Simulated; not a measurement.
# Mn2Sb2S4Br2, a composed functional: a self-consistent calculation at fixed positions

Program: an electronic-structure code (development build), plane waves with its own PAW datasets. The cell matches entry 1528449 of the Crystallography Open Database, at 1.012 times its volume per atom.

## Input

Lengths are in Å, energies in eV and positions fractional. Keys for the starting density, mixing and convergence are left out.

```yaml
crystal:
  lattice:
    - [6.35909987, 1.93292744, 0.0]
    - [6.35909987, -1.93292744, 0.0]
    - [0.16792963, 0.0, -9.62075743]
  atoms:
    - { symbol: Mn, position: [0.0, 0.0, 0.5] }
    - { symbol: Sb, position: [0.291, 0.291, 0.8094] }
    - { symbol: Sb, position: [0.709, 0.709, 0.1906] }
    - { symbol: S, position: [0.924, 0.924, 0.757] }
    - { symbol: S, position: [0.076, 0.076, 0.243] }
    - { symbol: Br, position: [0.366, 0.366, 0.4299] }
    - { symbol: Br, position: [0.634, 0.634, 0.5701] }
    - { symbol: S, position: [0.36, 0.36, 0.04884] }
    - { symbol: S, position: [0.64, 0.64, 0.95116] }
    - { symbol: Mn, position: [0.0, 0.0, 0.0] }
kpoints:
  mp_grid: { grid: [5, 5, 2], shift: [0.5, 0.5, 0.0] }
magnetization:
  spin_polarized: false
scf:
  occupations: { method: fermi_dirac }
  lower_state_search: "off"
hamiltonian:
  pseudopotentials: { kind: paw }
  xc:
    exchange: { pbe: { weight: 1.0, kappa: 0.543, mu: 0.2069 } }
    correlation: pbe
total_charge: -2
basis:
  ecutwfc: 420
```

## Result

- Free energy: -29829.7796 eV per cell, -2982.9780 eV per atom (its zero depends on the PAW datasets)
- Energy extrapolated to zero smearing: -29829.5633 eV per cell
- Valence electrons: 100
- k-points at the start of the run: 18
- Spin: not polarised

Electrons near each atom are the smooth valence density's integral over a sphere (radii in Å: Mn 1.40, Sb 1.40, S 1.32, Br 1.40). The spheres may overlap, only waves up to 11 Å⁻¹ are summed, and the values aren't ionic charges.

| Atom | Electrons |
|---|---|
| Mn 1 | 14.20 |
| Sb 2 | 13.09 |
| Sb 3 | 13.09 |
| S 4 | 5.34 |
| S 5 | 5.34 |
| Br 6 | 6.12 |
| Br 7 | 6.12 |
| S 8 | 5.33 |
| S 9 | 5.33 |
| Mn 10 | 14.23 |

Long-wave Fourier components of the smooth valence density, as its integral over the cell times exp(-iG·r), in electrons:

| h k l | d, Å | Re | Im |
|---|---|---|---|
| 0 0 1 | 9.621 | 9.65 | 0.00 |
| 1 1 0 | 6.358 | 7.43 | 0.00 |
| 1 1 1 | 5.348 | -19.6 | 0.00 |
| 1 1 -1 | 5.262 | 3.41 | 0.00 |
| 0 0 2 | 4.810 | 13.1 | 0.00 |
| 1 1 2 | 3.869 | 21.5 | 0.00 |
| 1 1 -2 | 3.804 | 40.6 | 0.00 |
| 0 1 0 | 3.699 | 14.6 | 0.00 |
| 1 0 0 | 3.699 | 14.6 | 0.00 |
| 0 1 1 | 3.458 | 9.81 | 0.00 |
| 1 0 1 | 3.458 | 9.81 | 0.00 |
| 0 1 -1 | 3.446 | -12.1 | 0.00 |
| 1 0 -1 | 3.446 | -12.1 | 0.00 |
| 0 0 3 | 3.207 | -15.5 | 0.00 |

This state isn't known to be the ground state.
